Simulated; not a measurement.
# Tl4S4, PBE: a self-consistent calculation at fixed positions

Program: an electronic-structure code (development build), plane waves with its own PAW datasets. The cell is a known structure type with other elements put in, at an estimated volume, with no exact symmetry. It was generated, and needn't be a real material.

## Input

Lengths are in Å, energies in eV and positions fractional. Keys for the starting density, mixing and convergence are left out.

```yaml
crystal:
  lattice:
    - [2.11497973, 3.7656762, 0.06109824]
    - [-1.92479561, 3.65587332, 0.05457641]
    - [0.02325522, 0.23815263, 14.74139958]
  atoms:
    - { symbol: Tl, position: [0.339622, 0.335609, 0.10222] }
    - { symbol: Tl, position: [0.680803, 0.66171, 0.594186] }
    - { symbol: Tl, position: [0.313077, 0.375023, 0.399395] }
    - { symbol: Tl, position: [0.661187, 0.669724, 0.892202] }
    - { symbol: S, position: [0.96171, 0.056646, 0.996701] }
    - { symbol: S, position: [0.00629, 0.006717, 0.507391] }
    - { symbol: S, position: [0.654004, 0.681339, 0.25472] }
    - { symbol: S, position: [0.314011, 0.333968, 0.751144] }
kpoints:
  mp_grid: { grid: [5, 5, 2], shift: [0.0, 0.0, 0.0] }
magnetization:
  spin_polarized: false
scf:
  occupations: { method: fermi_dirac }
  lower_state_search: "off"
hamiltonian:
  pseudopotentials: { kind: paw }
  xc: pbe
basis:
  ecutwfc: 420
```

## Result

- Free energy: -49384.6608 eV per cell, -6173.0826 eV per atom (its zero depends on the PAW datasets)
- Energy extrapolated to zero smearing: -49384.5854 eV per cell
- Valence electrons: 76
- k-points at the start of the run: 26
- Spin: not polarised

Electrons near each atom are the smooth valence density's integral over a sphere (radii in Å: Tl 1.40, S 1.32). The spheres may overlap, only waves up to 11 Å⁻¹ are summed, and the values aren't ionic charges.

| Atom | Electrons |
|---|---|
| Tl 1 | 11.15 |
| Tl 2 | 11.20 |
| Tl 3 | 11.16 |
| Tl 4 | 11.15 |
| S 5 | 5.23 |
| S 6 | 5.27 |
| S 7 | 4.98 |
| S 8 | 4.98 |

Long-wave Fourier components of the smooth valence density, as its integral over the cell times exp(-iG·r), in electrons:

| h k l | d, Å | Re | Im |
|---|---|---|---|
| 0 0 1 | 14.736 | -0.84 | 0.32 |
| 0 0 2 | 7.368 | 13.2 | 0.63 |
| 0 0 3 | 4.912 | -2.33 | 0.77 |
| 1 1 0 | 3.705 | -12.4 | 0.00 |
| 0 0 4 | 3.684 | -13.3 | -2.92 |
| 1 0 0 | 3.625 | -11.8 | 0.22 |
| 1 1 1 | 3.621 | 11.7 | -1.17 |
| 1 1 -1 | 3.567 | -11.2 | 0.84 |
| 1 0 1 | 3.534 | -12.5 | 1.27 |
| 1 0 -1 | 3.506 | 9.51 | -0.03 |
| 0 1 0 | 3.468 | -14.3 | 0.10 |
| 0 1 1 | 3.386 | -8.05 | -1.20 |
| 0 1 -1 | 3.366 | 11.1 | -3.10 |
| 1 1 2 | 3.353 | 5.83 | 0.33 |

This state isn't known to be the ground state.
